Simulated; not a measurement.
# SrCoO3, r2SCAN with spin-orbit coupling: a self-consistent calculation at fixed positions

Program: an electronic-structure code (development build), plane waves with its own PAW datasets. The cell is strained, with displaced atoms. It was generated, and needn't be a real material.

## Input

Lengths are in Å, energies in eV and positions fractional. Keys for the starting density, mixing and convergence are left out.

```yaml
crystal:
  lattice:
    - [3.72926, 0.034606, -0.001037]
    - [0.034606, 3.817812, -0.035137]
    - [-0.001037, -0.035137, 3.722148]
  atoms:
    - { symbol: Sr, position: [0.999258, 0.996137, 0.994412] }
    - { symbol: Co, position: [0.484581, 0.496689, 0.506441], spin: 3, spin_axis: [0.01842, -0.94592, 0.32389] }
    - { symbol: O, position: [0.491625, 0.504082, 0.016108] }
    - { symbol: O, position: [0.001844, 0.514395, 0.501055] }
    - { symbol: O, position: [0.499291, 0.988528, 0.511037] }
kpoints:
  mp_grid: { grid: [5, 5, 5], shift: [0.5, 0.0, 0.0] }
magnetization:
  noncollinear: true
  spin_orbit: true
scf:
  occupations: { method: fermi_dirac }
hamiltonian:
  pseudopotentials: { kind: paw_fr }
  xc: r2scan
basis:
  ecutwfc: 500
```

## Result

- Free energy: -10388.4219 eV per cell, -2077.6844 eV per atom (its zero depends on the PAW datasets)
- Energy extrapolated to zero smearing: -10388.3746 eV per cell
- Valence electrons: 45
- k-points at the start of the run: 125
- Spin: spinor wavefunctions
- Total spin moment of the cell: about (0.1, -2.3, 0.8) μB

Electrons near each atom are the smooth valence density's integral over a sphere (radii in Å: Sr 1.40, Co 1.39, O 0.95). The spheres may overlap, only waves up to 11 Å⁻¹ are summed, and the values aren't ionic charges. The spin moments are the program's own, under a smooth weight round each atom that overlaps its neighbours', so an atom can show some of a neighbour's spin and they needn't add up to the total.

| Atom | Electrons | Spin moment (x, y, z), μB |
|---|---|---|
| Sr 1 | 8.15 | 0.00, -0.01, 0.00 |
| Co 2 | 18.07 | 0.04, -1.86, 0.64 |
| O 3 | 5.74 | 0.01, -0.34, 0.12 |
| O 4 | 5.74 | 0.01, -0.40, 0.14 |
| O 5 | 5.72 | 0.00, -0.23, 0.08 |

Long-wave Fourier components of the smooth valence density, as the integral over the cell of the density times exp(-iG·r), in electrons:

| h k l | d, Å | Re | Im |
|---|---|---|---|
| 0 1 0 | 3.817 | -12.7 | 0.82 |
| 1 0 0 | 3.729 | -12.6 | -1.63 |
| 0 0 1 | 3.722 | -12.7 | 0.63 |
| 1 1 0 | 2.692 | 11.4 | 1.72 |
| 0 1 -1 | 2.690 | 11.5 | -0.59 |
| 1 -1 0 | 2.643 | 11.3 | 1.08 |
| 0 1 1 | 2.640 | 11.3 | 0.12 |
| 1 0 -1 | 2.635 | 11.2 | 1.16 |
| 1 0 1 | 2.634 | 11.3 | 0.82 |
| 1 1 -1 | 2.195 | 2.96 | -1.03 |
| 1 -1 1 | 2.168 | 2.74 | -0.63 |
| 1 1 1 | 2.167 | 2.77 | -1.22 |
| 1 -1 -1 | 2.142 | 2.64 | -0.43 |
| 0 2 0 | 1.908 | 19.5 | 0.24 |

This state isn't known to be the ground state.
